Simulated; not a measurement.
# NaGa3, HSE06: a self-consistent calculation at fixed positions

Program: an electronic-structure code (development build), plane waves with its own PAW datasets. The cell is a known structure type with other elements put in, at an estimated volume. It was generated, and needn't be a real material.

## Input

Lengths are in Å, energies in eV and positions fractional. Keys for the starting density, mixing and convergence are left out.

```yaml
crystal:
  lattice:
    - [0.0, 3.963801, 0.0]
    - [3.963801, 0.0, 0.0]
    - [1.9819, 1.9819, -4.612348]
  atoms:
    - { symbol: Na, position: [0.0, 0.0, 0.0] }
    - { symbol: Ga, position: [0.5, 0.5, 0.0] }
    - { symbol: Ga, position: [0.75, 0.25, 0.5] }
    - { symbol: Ga, position: [0.25, 0.75, 0.5] }
kpoints:
  mp_grid: { grid: [3, 3, 3], shift: [0, 0, 0] }
magnetization:
  spin_polarized: false
scf:
  occupations: { method: fermi_dirac }
hamiltonian:
  pseudopotentials: { kind: paw }
  xc: hse06
basis:
  ecutwfc: 420
```

## Result

The hybrid ran on the mesh above. Its free energy and density were then corrected to a 5×5×4 mesh, by adding the change that a PBE run showed between the two meshes.

- Free energy: -12836.5589 eV per cell, -3209.1397 eV per atom (its zero depends on the PAW datasets)
- Valence electrons: 48
- k-points at the start of the run: 6
- Spin: not polarised

Electrons near each atom are the smooth valence density's integral over a sphere (radii in Å: Na 1.40, Ga 1.40). The spheres may overlap, only waves up to 11 Å⁻¹ are summed, and the values aren't ionic charges.

| Atom | Electrons |
|---|---|
| Na 1 | 8.55 |
| Ga 2 | 11.88 |
| Ga 3 | 11.90 |
| Ga 4 | 11.90 |

Long-wave Fourier components of the smooth valence density, as its integral over the cell times exp(-iG·r), in electrons:

| h k l | d, Å | Re | Im |
|---|---|---|---|
| 0 0 1 | 4.612 | -3.21 | 0.00 |
| 0 1 0 | 3.642 | -2.83 | 0.00 |
| 0 1 1 | 3.642 | -2.82 | 0.00 |
| 1 0 0 | 3.642 | -2.83 | 0.00 |
| 1 0 1 | 3.642 | -2.82 | 0.00 |
| 1 1 1 | 2.803 | -2.27 | 0.00 |
| 1 -1 0 | 2.803 | -2.28 | 0.00 |
| 0 1 2 | 2.430 | -1.93 | 0.00 |
| 0 1 -1 | 2.430 | -1.93 | 0.00 |
| 1 0 2 | 2.430 | -1.93 | 0.00 |
| 1 0 -1 | 2.430 | -1.93 | 0.00 |
| 1 1 0 | 2.395 | 29.6 | 0.00 |
| 1 1 2 | 2.395 | 29.6 | 0.00 |
| 1 -1 1 | 2.395 | 29.6 | 0.00 |

This state isn't known to be the ground state.
